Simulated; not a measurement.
# Hf2Si2Br8, PBE: a self-consistent calculation at fixed positions

Program: an electronic-structure code (development build), plane waves with its own PAW datasets. The cell is a slab in vacuum. It was generated, and needn't be a real material.

## Input

Lengths are in Å, energies in eV and positions fractional. Keys for the starting density, mixing and convergence are left out.

```yaml
crystal:
  lattice:
    - [7.329498, 0.0, 0.0]
    - [-3.050617, -6.671686, 0.0]
    - [0.0, 0.0, 19.53893912]
  atoms:
    - { symbol: Hf, position: [0.889237, 0.293698, 0.47764727] }
    - { symbol: Hf, position: [0.466781, 0.329712, 0.64142368] }
    - { symbol: Si, position: [0.458566, 0.856032, 0.4788518] }
    - { symbol: Si, position: [0.937398, 0.840388, 0.63816954] }
    - { symbol: Br, position: [0.836039, 0.567889, 0.579106] }
    - { symbol: Br, position: [0.337678, 0.541584, 0.52817781] }
    - { symbol: Br, position: [0.189824, 0.241936, 0.37144928] }
    - { symbol: Br, position: [0.179675, 0.756585, 0.40575892] }
    - { symbol: Br, position: [0.540706, 0.087318, 0.53820755] }
    - { symbol: Br, position: [0.675588, 0.38688, 0.35857632] }
    - { symbol: Br, position: [0.66932, 0.895014, 0.41216178] }
    - { symbol: Br, position: [0.987482, 0.100646, 0.57223079] }
kpoints:
  mp_grid: { grid: [3, 3, 1], shift: [0.0, 0.5, 0.0] }
magnetization:
  spin_polarized: false
scf:
  occupations: { method: fermi_dirac }
hamiltonian:
  pseudopotentials: { kind: paw }
  xc: pbe
basis:
  ecutwfc: 420
efield:
  axis: 3
  dipole_correction: true
```

## Result

- Free energy: -54974.5436 eV per cell, -4581.2120 eV per atom (its zero depends on the PAW datasets)
- Energy extrapolated to zero smearing: -54974.3929 eV per cell
- Valence electrons: 116
- k-points at the start of the run: 5
- Spin: not polarised

Electrons near each atom are the smooth valence density's integral over a sphere (radii in Å: Hf 1.40, Si 1.40, Br 1.40). The spheres may overlap, only waves up to 11 Å⁻¹ are summed, and the values aren't ionic charges.

| Atom | Electrons |
|---|---|
| Hf 1 | 23.69 |
| Hf 2 | 23.62 |
| Si 3 | 4.66 |
| Si 4 | 3.44 |
| Br 5 | 6.28 |
| Br 6 | 6.14 |
| Br 7 | 5.95 |
| Br 8 | 6.05 |
| Br 9 | 6.51 |
| Br 10 | 5.95 |
| Br 11 | 6.35 |
| Br 12 | 6.29 |

Long-wave Fourier components of the smooth valence density, as its integral over the cell times exp(-iG·r), in electrons:

| h k l | d, Å | Re | Im |
|---|---|---|---|
| 0 0 1 | 19.539 | -93.9 | 10.1 |
| 0 0 2 | 9.770 | 44.0 | -10.9 |
| 0 1 0 | 6.672 | -14.8 | -41.1 |
| 1 0 0 | 6.666 | -5.61 | 11.9 |
| 0 0 3 | 6.513 | -0.13 | 1.55 |
| 0 1 1 | 6.314 | 19.7 | 25.9 |
| 0 1 -1 | 6.314 | 0.65 | 38.4 |
| 1 0 1 | 6.309 | 1.33 | -27.4 |
| 1 0 -1 | 6.309 | -3.85 | 2.78 |
| 1 -1 0 | 6.170 | -3.98 | -3.43 |
| 1 -1 1 | 5.883 | 26.3 | 11.5 |
| 1 -1 -1 | 5.883 | -4.91 | -21.1 |
| 0 1 2 | 5.510 | -12.1 | -4.25 |
| 0 1 -2 | 5.510 | 11.4 | -20.9 |

This state isn't known to be the ground state.
